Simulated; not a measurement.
# ZnCa2N2, a composed functional: a self-consistent calculation at fixed positions

Program: an electronic-structure code (development build), plane waves with its own PAW datasets. The cell matches entry 1005002 of the Crystallography Open Database, at 1.026 times its volume per atom.

## Input

Lengths are in Å, energies in eV and positions fractional. Keys for the starting density, mixing and convergence are left out.

```yaml
crystal:
  lattice:
    - [0.0, 3.614548, 0.0]
    - [3.614548, 0.0, 0.0]
    - [1.807274, 1.807274, -6.383988]
  atoms:
    - { symbol: Zn, position: [0.0, 0.0, 0.0] }
    - { symbol: Ca, position: [0.336, 0.336, 0.328] }
    - { symbol: Ca, position: [0.664, 0.664, 0.672] }
    - { symbol: "N", position: [0.1455, 0.1455, 0.709] }
    - { symbol: "N", position: [0.8545, 0.8545, 0.291] }
kpoints:
  mp_grid: { grid: [5, 5, 3], shift: [0.5, 0.5, 0.5] }
magnetization:
  spin_polarized: false
scf:
  occupations: { method: fermi_dirac }
  lower_state_search: "off"
hamiltonian:
  pseudopotentials: { kind: paw }
  xc: { exchange: rpbe, correlation: pbe }
basis:
  ecutwfc: 420
```

## Result

- Free energy: -7741.2066 eV per cell, -1548.2413 eV per atom (its zero depends on the PAW datasets)
- Energy extrapolated to zero smearing: -7741.2059 eV per cell
- Valence electrons: 42
- k-points at the start of the run: 24
- Spin: not polarised

Electrons near each atom are the smooth valence density's integral over a sphere (radii in Å: Zn 1.40, Ca 1.40, N 1.02). The spheres may overlap, only waves up to 11 Å⁻¹ are summed, and the values aren't ionic charges.

| Atom | Electrons |
|---|---|
| Zn 1 | 11.86 |
| Ca 2 | 8.56 |
| Ca 3 | 8.56 |
| N 4 | 4.79 |
| N 5 | 4.79 |

Long-wave Fourier components of the smooth valence density, as the integral over the cell of the density times exp(-iG·r), in electrons:

| h k l | d, Å | Re | Im |
|---|---|---|---|
| 0 0 1 | 6.384 | 0.39 | 0.00 |
| 0 1 0 | 3.478 | 7.40 | 0.00 |
| 0 1 1 | 3.478 | 7.40 | 0.00 |
| 1 0 0 | 3.478 | 7.40 | 0.00 |
| 1 0 1 | 3.478 | 7.40 | 0.00 |
| 0 0 2 | 3.192 | -4.68 | 0.00 |
| 0 1 2 | 2.755 | 12.5 | 0.00 |
| 0 1 -1 | 2.755 | 12.5 | 0.00 |
| 1 0 2 | 2.755 | 12.5 | 0.00 |
| 1 0 -1 | 2.755 | 12.5 | 0.00 |
| 1 1 1 | 2.556 | 23.2 | 0.00 |
| 1 -1 0 | 2.556 | 23.2 | 0.00 |
| 1 1 0 | 2.373 | 1.55 | 0.00 |
| 1 1 2 | 2.373 | 1.55 | 0.00 |

This state isn't known to be the ground state.
